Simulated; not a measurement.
# Sr2MnTeGe6, PBE: a self-consistent calculation at fixed positions

Program: an electronic-structure code (development build), plane waves with its own PAW datasets. The cell is disordered. It was generated, and needn't be a real material.

## Input

Lengths are in Å, energies in eV and positions fractional. Keys for the starting density, mixing and convergence are left out.

```yaml
crystal:
  lattice:
    - [6.92156, 0.151596, 0.543401]
    - [0.668058, 5.625953, 0.34136]
    - [0.541654, 0.307862, 4.744255]
  atoms:
    - { symbol: Sr, position: [0.095234, 0.778062, 0.704305] }
    - { symbol: Sr, position: [0.203004, 0.198763, 0.175714] }
    - { symbol: Mn, position: [0.727671, 0.066787, 0.934234] }
    - { symbol: Te, position: [0.786016, 0.175018, 0.402229] }
    - { symbol: Ge, position: [0.542516, 0.431598, 0.140268] }
    - { symbol: Ge, position: [0.633467, 0.561386, 0.649619] }
    - { symbol: Ge, position: [0.362341, 0.359907, 0.608736] }
    - { symbol: Ge, position: [0.453472, 0.943553, 0.744957] }
    - { symbol: Ge, position: [0.503473, 0.821611, 0.278684] }
    - { symbol: Ge, position: [0.864159, 0.587513, 0.214437] }
kpoints:
  mp_grid: { grid: [3, 3, 4], shift: [0.5, 0.0, 0.5] }
magnetization:
  spin_polarized: false
scf:
  occupations: { method: fermi_dirac }
  lower_state_search: "off"
hamiltonian:
  pseudopotentials: { kind: paw }
  xc: pbe
basis:
  ecutwfc: 420
```

## Result

- Free energy: -43728.9902 eV per cell, -4372.8990 eV per atom (its zero depends on the PAW datasets)
- Energy extrapolated to zero smearing: -43728.8888 eV per cell
- Valence electrons: 135
- k-points at the start of the run: 18
- Spin: not polarised

Electrons near each atom are the smooth valence density's integral over a sphere (radii in Å: Sr 1.40, Mn 1.40, Te 1.40, Ge 1.40). The spheres may overlap, only waves up to 11 Å⁻¹ are summed, and the values aren't ionic charges.

| Atom | Electrons |
|---|---|
| Sr 1 | 8.23 |
| Sr 2 | 8.37 |
| Mn 3 | 14.86 |
| Te 4 | 14.58 |
| Ge 5 | 13.63 |
| Ge 6 | 13.59 |
| Ge 7 | 13.46 |
| Ge 8 | 13.53 |
| Ge 9 | 13.54 |
| Ge 10 | 13.30 |

Long-wave Fourier components of the smooth valence density, as its integral over the cell times exp(-iG·r), in electrons:

| h k l | d, Å | Re | Im |
|---|---|---|---|
| 1 0 0 | 6.766 | -35.4 | 24.2 |
| 0 1 0 | 5.581 | -2.04 | -5.29 |
| 0 0 1 | 4.666 | -5.65 | -4.98 |
| 1 1 0 | 4.586 | 2.24 | -2.35 |
| 1 0 1 | 4.202 | 15.3 | -2.49 |
| 1 -1 0 | 4.071 | 0.46 | -0.41 |
| 0 1 1 | 3.796 | 3.70 | 10.6 |
| 1 1 1 | 3.683 | -17.2 | 8.55 |
| 1 0 -1 | 3.560 | -8.90 | 13.4 |
| 0 1 -1 | 3.397 | 11.5 | -9.84 |
| 2 0 0 | 3.383 | 1.14 | 3.94 |
| 1 -1 1 | 3.104 | -2.37 | -1.67 |
| 2 1 0 | 3.062 | -0.03 | 27.1 |
| 1 -1 -1 | 3.032 | -5.27 | -0.08 |

This state isn't known to be the ground state.
